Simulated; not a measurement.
# Pb2Pd4Pr4, PBE: a self-consistent calculation at fixed positions

Program: an electronic-structure code (development build), plane waves with its own PAW datasets. The cell is disordered. It was generated, and needn't be a real material.

## Input

Lengths are in Å, energies in eV and positions fractional. Keys for the starting density, mixing and convergence are left out.

```yaml
crystal:
  lattice:
    - [5.71269, 0.283915, -0.176811]
    - [0.894339, 7.158958, -0.667937]
    - [-0.615672, -0.80695, 6.156627]
  atoms:
    - { symbol: Pb, position: [0.124458, 0.822573, 0.819528] }
    - { symbol: Pb, position: [0.211797, 0.194118, 0.285876] }
    - { symbol: Pd, position: [0.32456, 0.486752, 0.601921] }
    - { symbol: Pd, position: [0.391394, 0.925437, 0.510277] }
    - { symbol: Pd, position: [0.242526, 0.166692, 0.860584] }
    - { symbol: Pd, position: [0.805001, 0.407745, 0.83897] }
    - { symbol: Pr, position: [0.757809, 0.494133, 0.391011] }
    - { symbol: Pr, position: [0.855806, 0.048487, 0.493143] }
    - { symbol: Pr, position: [0.205824, 0.562895, 0.141543] }
    - { symbol: Pr, position: [0.64067, 0.834533, 0.990243] }
kpoints:
  mp_grid: { grid: [3, 3, 3], shift: [0.5, 0.5, 0.0] }
magnetization:
  spin_polarized: false
scf:
  occupations: { method: fermi_dirac }
  lower_state_search: "off"
hamiltonian:
  pseudopotentials: { kind: paw }
  xc: pbe
basis:
  ecutwfc: 420
```

## Result

- Free energy: -79442.5259 eV per cell, -7944.2526 eV per atom (its zero depends on the PAW datasets)
- Energy extrapolated to zero smearing: -79441.6530 eV per cell
- Valence electrons: 152
- k-points at the start of the run: 14
- Spin: not polarised

Electrons near each atom are the smooth valence density's integral over a sphere (radii in Å: Pb 1.40, Pd 1.40, Pr 1.40). The spheres may overlap, only waves up to 11 Å⁻¹ are summed, and the values aren't ionic charges.

| Atom | Electrons |
|---|---|
| Pb 1 | 12.38 |
| Pb 2 | 12.33 |
| Pd 3 | 17.31 |
| Pd 4 | 17.34 |
| Pd 5 | 17.39 |
| Pd 6 | 17.22 |
| Pr 7 | 10.48 |
| Pr 8 | 10.55 |
| Pr 9 | 10.54 |
| Pr 10 | 10.47 |

Long-wave Fourier components of the smooth valence density, as its integral over the cell times exp(-iG·r), in electrons:

| h k l | d, Å | Re | Im |
|---|---|---|---|
| 0 1 0 | 6.971 | -2.72 | -7.90 |
| 0 0 1 | 6.041 | -9.25 | 21.6 |
| 1 0 0 | 5.606 | 0.61 | -28.4 |
| 0 1 -1 | 5.137 | -5.17 | 1.04 |
| 1 1 0 | 4.727 | -8.96 | -21.4 |
| 1 0 -1 | 4.329 | 9.07 | 3.41 |
| 1 1 -1 | 4.218 | -16.4 | -13.4 |
| 0 1 1 | 4.150 | -2.99 | -1.06 |
| 1 -1 0 | 4.081 | 1.35 | -3.12 |
| 1 0 1 | 3.920 | 16.0 | 6.81 |
| 0 2 0 | 3.485 | 20.9 | 12.3 |
| 1 -1 1 | 3.467 | 14.7 | -12.7 |
| 1 1 1 | 3.369 | -6.77 | 7.51 |
| 0 2 -1 | 3.342 | -11.9 | -3.69 |

This state isn't known to be the ground state.
